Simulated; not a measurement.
# WFeBa2O6, PBE0: a self-consistent calculation at fixed positions

Program: an electronic-structure code (development build), plane waves with its own PAW datasets. The cell matches entry 1531103 of the Crystallography Open Database, at 1.006 times its volume per atom.

## Input

Lengths are in Å, energies in eV and positions fractional. Keys for the starting density, mixing and convergence are left out.

```yaml
crystal:
  lattice:
    - [-2.87768, 2.87768, 4.062954]
    - [2.87768, -2.87768, 4.062954]
    - [2.87768, 2.87768, -4.062954]
  atoms:
    - { symbol: W, position: [0.0, 0.0, 0.0] }
    - { symbol: Fe, position: [0.5, 0.5, 0.0] }
    - { symbol: Ba, position: [0.75, 0.25, 0.5] }
    - { symbol: Ba, position: [0.25, 0.75, 0.5] }
    - { symbol: O, position: [0.24, 0.238, 0.478] }
    - { symbol: O, position: [0.238, 0.76, 0.998] }
    - { symbol: O, position: [0.76, 0.762, 0.522] }
    - { symbol: O, position: [0.762, 0.24, 0.002] }
    - { symbol: O, position: [0.236, 0.236, 0.0] }
    - { symbol: O, position: [0.764, 0.764, 0.0] }
kpoints:
  mp_grid: { grid: [2, 2, 3], shift: [0, 0, 0] }
magnetization:
  spin_polarized: false
scf:
  occupations: { method: cold, width: 0.0134 }
hamiltonian:
  pseudopotentials: { kind: paw }
  xc: pbe0
basis:
  ecutwfc: 420
```

## Result

The hybrid ran on the mesh above. Its free energy and density were then corrected to a 4×4×5 mesh, by adding the change that a PBE run showed between the two meshes.

- Free energy: -30181.2494 eV per cell, -3018.1249 eV per atom (its zero depends on the PAW datasets)
- Valence electrons: 86
- k-points at the start of the run: 8
- Spin: not polarised

Electrons near each atom are the smooth valence density's integral over a sphere (radii in Å: W 1.40, Fe 1.40, Ba 1.40, O 0.95). The spheres may overlap, only waves up to 11 Å⁻¹ are summed, and the values aren't ionic charges.

| Atom | Electrons |
|---|---|
| W 1 | 13.31 |
| Fe 2 | 15.47 |
| Ba 3 | 7.38 |
| Ba 4 | 7.38 |
| O 5 | 5.76 |
| O 6 | 5.76 |
| O 7 | 5.76 |
| O 8 | 5.76 |
| O 9 | 5.77 |
| O 10 | 5.77 |

Long-wave Fourier components of the smooth valence density, as its integral over the cell times exp(-iG·r), in electrons:

| h k l | d, Å | Re | Im |
|---|---|---|---|
| 0 1 0 | 4.697 | -1.01 | 0.00 |
| 0 1 -1 | 4.697 | -1.01 | 0.00 |
| 1 0 0 | 4.697 | -1.01 | 0.00 |
| 1 0 -1 | 4.697 | -1.01 | 0.00 |
| 0 0 1 | 4.070 | 22.1 | 0.00 |
| 1 -1 0 | 4.070 | 22.1 | 0.00 |
| 1 1 -1 | 4.063 | 22.2 | 0.00 |
| 1 -1 1 | 2.878 | 15.4 | 0.00 |
| 1 -1 -1 | 2.878 | 15.4 | 0.00 |
| 0 2 -1 | 2.875 | 15.5 | 0.00 |
| 1 1 0 | 2.875 | 15.5 | 0.00 |
| 1 1 -2 | 2.875 | 15.5 | 0.00 |
| 2 0 -1 | 2.875 | 15.5 | 0.00 |
| 0 1 1 | 2.454 | -5.14 | 0.00 |

This state isn't known to be the ground state.
